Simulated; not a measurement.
# H4, PBE: a self-consistent calculation at fixed positions

Program: an electronic-structure code (development build), plane waves with its own PAW datasets. The cell is strained, with displaced atoms. It was generated, and needn't be a real material.

## Input

Lengths are in Å, energies in eV and positions fractional. Keys for the starting density, mixing and convergence are left out.

```yaml
crystal:
  lattice:
    - [3.130118, 1.889558, -0.055538]
    - [-0.987822, 1.793342, -0.004213]
    - [-0.041226, -0.031617, 3.322985]
  atoms:
    - { symbol: H, position: [0.148795, 0.516149, 0.243842] }
    - { symbol: H, position: [0.673271, 0.977847, 0.264639] }
    - { symbol: H, position: [0.357816, 0.029021, 0.789561] }
    - { symbol: H, position: [0.852985, 0.47474, 0.773257] }
kpoints:
  mp_grid: { grid: [5, 9, 5], shift: [0.0, 0.5, 0.5] }
magnetization:
  spin_polarized: false
scf:
  occupations: { method: fermi_dirac }
  lower_state_search: "off"
hamiltonian:
  pseudopotentials: { kind: paw }
  xc: pbe
basis:
  ecutwfc: 420
```

## Result

- Free energy: -57.0401 eV per cell, -14.2600 eV per atom (its zero depends on the PAW datasets)
- Energy extrapolated to zero smearing: -57.0270 eV per cell
- Valence electrons: 4
- k-points at the start of the run: 113
- Spin: not polarised

Electrons near each atom are the smooth valence density's integral over a sphere (radii in Å: H 0.66). The spheres may overlap, only waves up to 11 Å⁻¹ are summed, and the values aren't ionic charges.

| Atom | Electrons |
|---|---|
| H 1 | 0.42 |
| H 2 | 0.42 |
| H 3 | 0.42 |
| H 4 | 0.42 |

Long-wave Fourier components of the smooth valence density, as its integral over the cell times exp(-iG·r), in electrons:

| h k l | d, Å | Re | Im |
|---|---|---|---|
| 1 0 0 | 3.652 | 0.07 | 0.07 |
| 0 0 1 | 3.322 | 0.23 | -0.02 |
| 1 0 -1 | 2.496 | -0.03 | -0.03 |
| 1 0 1 | 2.421 | 0.03 | -0.16 |
| 0 1 0 | 2.046 | -0.01 | -0.03 |
| 2 0 0 | 1.826 | -0.33 | 0.04 |
| 1 1 0 | 1.816 | -0.59 | 0.04 |
| 1 -1 0 | 1.756 | -0.50 | 0.02 |
| 0 1 -1 | 1.744 | -0.14 | -0.02 |
| 0 1 1 | 1.740 | 0.12 | -0.02 |
| 0 0 2 | 1.661 | -0.73 | 0.17 |
| 2 0 -1 | 1.621 | 0.67 | 0.01 |
| 1 1 -1 | 1.605 | -0.63 | -0.04 |
| 1 1 1 | 1.581 | 0.51 | -0.07 |

This state isn't known to be the ground state.
